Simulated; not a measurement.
# K4Ag2Sb2, PBE: a self-consistent calculation at fixed positions

Program: an electronic-structure code (development build), plane waves with its own PAW datasets. The cell is strained, with displaced atoms. It was generated, and needn't be a real material.

## Input

Lengths are in Å, energies in eV and positions fractional. Keys for the starting density, mixing and convergence are left out.

```yaml
crystal:
  lattice:
    - [5.35478, 4.255541, 0.006832]
    - [5.430387, -4.350758, 0.039583]
    - [-0.02792, 0.024811, -6.519141]
  atoms:
    - { symbol: K, position: [0.668774, 0.988425, 0.748328] }
    - { symbol: K, position: [0.314797, 0.029726, 0.28144] }
    - { symbol: K, position: [0.960047, 0.686454, 0.231539] }
    - { symbol: K, position: [0.006894, 0.326888, 0.75157] }
    - { symbol: Ag, position: [0.508581, 0.483437, 0.014152] }
    - { symbol: Ag, position: [0.518413, 0.498408, 0.515782] }
    - { symbol: Sb, position: [0.23417, 0.737004, 0.74767] }
    - { symbol: Sb, position: [0.761164, 0.28236, 0.26834] }
kpoints:
  mp_grid: { grid: [3, 3, 3], shift: [0.0, 0.0, 0.5] }
magnetization:
  spin_polarized: false
scf:
  occupations: { method: fermi_dirac }
  lower_state_search: "off"
hamiltonian:
  pseudopotentials: { kind: paw }
  xc: pbe
basis:
  ecutwfc: 420
```

## Result

- Free energy: -34304.1566 eV per cell, -4288.0196 eV per atom (its zero depends on the PAW datasets)
- Energy extrapolated to zero smearing: -34304.1562 eV per cell
- Valence electrons: 104
- k-points at the start of the run: 14
- Spin: not polarised

Electrons near each atom are the smooth valence density's integral over a sphere (radii in Å: K 1.40, Ag 1.40, Sb 1.40). The spheres may overlap, only waves up to 11 Å⁻¹ are summed, and the values aren't ionic charges.

| Atom | Electrons |
|---|---|
| K 1 | 7.81 |
| K 2 | 7.81 |
| K 3 | 7.82 |
| K 4 | 7.83 |
| Ag 5 | 18.03 |
| Ag 6 | 18.09 |
| Sb 7 | 13.10 |
| Sb 8 | 13.23 |

Long-wave Fourier components of the smooth valence density, as the integral over the cell of the density times exp(-iG·r), in electrons:

| h k l | d, Å | Re | Im |
|---|---|---|---|
| 0 1 0 | 6.784 | -29.9 | -2.33 |
| 1 0 0 | 6.669 | -24.0 | 4.17 |
| 0 0 1 | 6.519 | -2.33 | 0.48 |
| 1 1 0 | 5.392 | 41.8 | -2.51 |
| 0 1 -1 | 4.727 | 11.9 | -0.37 |
| 0 1 1 | 4.674 | -14.5 | 1.51 |
| 1 0 1 | 4.663 | 14.7 | -1.08 |
| 1 0 -1 | 4.660 | -12.4 | -0.61 |
| 1 -1 0 | 4.303 | -0.26 | -7.11 |
| 1 1 -1 | 4.172 | 3.67 | 3.12 |
| 1 1 1 | 4.138 | -5.74 | 5.20 |
| 1 -1 1 | 3.603 | -21.5 | -2.72 |
| 1 -1 -1 | 3.579 | 24.2 | 2.97 |
| 0 2 0 | 3.392 | 12.1 | 4.76 |

This state isn't known to be the ground state.
